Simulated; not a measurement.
# O6Mo2, ωPBEh: a self-consistent calculation at fixed positions

Program: an electronic-structure code (development build), plane waves with its own PAW datasets. The cell is a known structure type with other elements put in, at an estimated volume. It was generated, and needn't be a real material.

## Input

Lengths are in Å, energies in eV and positions fractional. Keys for the starting density, mixing and convergence are left out.

```yaml
crystal:
  lattice:
    - [5.607504, 0.0, 0.0]
    - [0.0, 5.607504, 0.0]
    - [0.0, 0.0, 3.778356]
  atoms:
    - { symbol: O, position: [0.25, 0.25, 0.478] }
    - { symbol: O, position: [0.75, 0.75, 0.522] }
    - { symbol: Mo, position: [0.25, 0.25, 0.9271] }
    - { symbol: Mo, position: [0.75, 0.75, 0.0729] }
    - { symbol: O, position: [0.0, 0.0, 0.0] }
    - { symbol: O, position: [0.5, 0.0, 0.0] }
    - { symbol: O, position: [0.5, 0.5, 0.0] }
    - { symbol: O, position: [0.0, 0.5, 0.0] }
kpoints:
  mp_grid: { grid: [2, 2, 3], shift: [0, 0, 0] }
magnetization:
  spin_polarized: false
scf:
  occupations: { method: fermi_dirac, width: 0.0103 }
hamiltonian:
  pseudopotentials: { kind: paw }
  xc: wpbeh
basis:
  ecutwfc: 420
```

## Result

The hybrid ran on the mesh above. Its free energy and density were then corrected to a 3×3×5 mesh, by adding the change that a PBE run showed between the two meshes.

- Free energy: -13315.4866 eV per cell, -1664.4358 eV per atom (its zero depends on the PAW datasets)
- Valence electrons: 64
- k-points at the start of the run: 6
- Spin: not polarised

Electrons near each atom are the smooth valence density's integral over a sphere (radii in Å: O 0.95, Mo 1.40). The spheres may overlap, only waves up to 11 Å⁻¹ are summed, and the values aren't ionic charges.

| Atom | Electrons |
|---|---|
| O 1 | 5.85 |
| O 2 | 5.85 |
| Mo 3 | 13.39 |
| Mo 4 | 13.39 |
| O 5 | 5.68 |
| O 6 | 5.68 |
| O 7 | 5.68 |
| O 8 | 5.68 |

Long-wave Fourier components of the smooth valence density, as the integral over the cell of the density times exp(-iG·r), in electrons:

| h k l | d, Å | Re | Im |
|---|---|---|---|
| 1 1 0 | 3.965 | -28.5 | 0.00 |
| 1 -1 0 | 3.965 | 28.5 | 0.00 |
| 0 0 1 | 3.778 | 26.2 | 0.00 |
| 0 1 1 | 3.133 | 5.62 | 0.00 |
| 0 1 -1 | 3.133 | -5.62 | 0.00 |
| 1 0 1 | 3.133 | 5.62 | 0.00 |
| 1 0 -1 | 3.133 | -5.62 | 0.00 |
| 0 2 0 | 2.804 | -5.06 | 0.00 |
| 2 0 0 | 2.804 | -5.06 | 0.00 |
| 1 1 1 | 2.735 | -3.61 | 0.00 |
| 1 1 -1 | 2.735 | -3.61 | 0.00 |
| 1 -1 1 | 2.735 | 3.61 | 0.00 |
| 1 -1 -1 | 2.735 | 3.61 | 0.00 |
| 0 2 1 | 2.252 | 11.5 | 0.00 |

This state isn't known to be the ground state.
